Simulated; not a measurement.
# Gd2V2O8, a composed functional: a self-consistent calculation at fixed positions

Program: an electronic-structure code (development build), plane waves with its own PAW datasets. The cell is strained, with displaced atoms. It was generated, and needn't be a real material.

## Input

Lengths are in Å, energies in eV and positions fractional. Keys for the starting density, mixing and convergence are left out.

```yaml
crystal:
  lattice:
    - [-3.66844247, 3.63924354, 3.22618339]
    - [3.65447399, -3.66051602, 3.23446079]
    - [3.68291382, 3.67498737, -3.25029083]
  atoms:
    - { symbol: Gd, position: [0.99030176, 0.00194356, 0.9943166] }
    - { symbol: Gd, position: [0.73937313, 0.24716081, 0.49335257] }
    - { symbol: V, position: [0.4901632, 0.48056798, 0.00187445] }
    - { symbol: V, position: [0.24770428, 0.75738127, 0.50241876] }
    - { symbol: O, position: [0.49404568, 0.36774459, 0.1284088] }
    - { symbol: O, position: [0.1058273, 0.46635947, 0.34436907] }
    - { symbol: O, position: [0.22115108, 0.36823844, 0.83910497] }
    - { symbol: O, position: [0.08065852, 0.74357069, 0.63954678] }
    - { symbol: O, position: [0.22595963, 0.89907722, 0.35100428] }
    - { symbol: O, position: [0.64481382, 0.50417337, 0.86148861] }
    - { symbol: O, position: [0.59040131, 0.90820177, 0.67359752] }
    - { symbol: O, position: [0.6606249, 0.82306792, 0.16906792] }
kpoints:
  mp_grid: { grid: [4, 4, 4], shift: [0.0, 0.5, 0.0] }
magnetization:
  spin_polarized: false
scf:
  occupations: { method: gaussian, width: 0.106 }
  lower_state_search: standard
hamiltonian:
  pseudopotentials: { kind: paw }
  xc: { exchange: r2scan, correlation: pbesol }
basis:
  ecutwfc: 500
```

## Result

- Free energy: -29088.3206 eV per cell, -2424.0267 eV per atom (its zero depends on the PAW datasets)
- Energy extrapolated to zero smearing: -29088.2744 eV per cell
- Valence electrons: 110
- k-points at the start of the run: 32
- Spin: not polarised

Electrons near each atom are the smooth valence density's integral over a sphere (radii in Å: Gd 1.40, V 1.40, O 0.95). The spheres may overlap, only waves up to 11 Å⁻¹ are summed, and the values aren't ionic charges.

| Atom | Electrons |
|---|---|
| Gd 1 | 15.53 |
| Gd 2 | 15.51 |
| V 3 | 21.28 |
| V 4 | 18.69 |
| O 5 | 7.40 |
| O 6 | 6.20 |
| O 7 | 6.42 |
| O 8 | 6.09 |
| O 9 | 6.15 |
| O 10 | 6.19 |
| O 11 | 5.82 |
| O 12 | 5.79 |

Long-wave Fourier components of the smooth valence density, as its integral over the cell times exp(-iG·r), in electrons:

| h k l | d, Å | Re | Im |
|---|---|---|---|
| 0 0 1 | 5.190 | 0.57 | 0.30 |
| 1 -1 0 | 5.170 | 2.38 | -0.16 |
| 1 0 -1 | 4.859 | -4.69 | 3.68 |
| 0 1 -1 | 4.858 | -4.65 | -5.15 |
| 0 1 0 | 4.838 | -2.75 | 2.89 |
| 1 0 0 | 4.826 | -2.86 | -1.42 |
| 1 -1 -1 | 3.669 | 56.2 | 0.30 |
| 1 -1 1 | 3.657 | 55.3 | 3.46 |
| 1 1 -1 | 3.230 | 1.91 | 1.71 |
| 1 0 -2 | 2.936 | -6.05 | -5.59 |
| 0 1 -2 | 2.933 | -6.59 | 1.96 |
| 2 -1 -1 | 2.921 | -5.40 | -3.46 |
| 1 -2 1 | 2.921 | -6.64 | -1.28 |
| 0 1 1 | 2.920 | -6.40 | -7.32 |

This state isn't known to be the ground state.
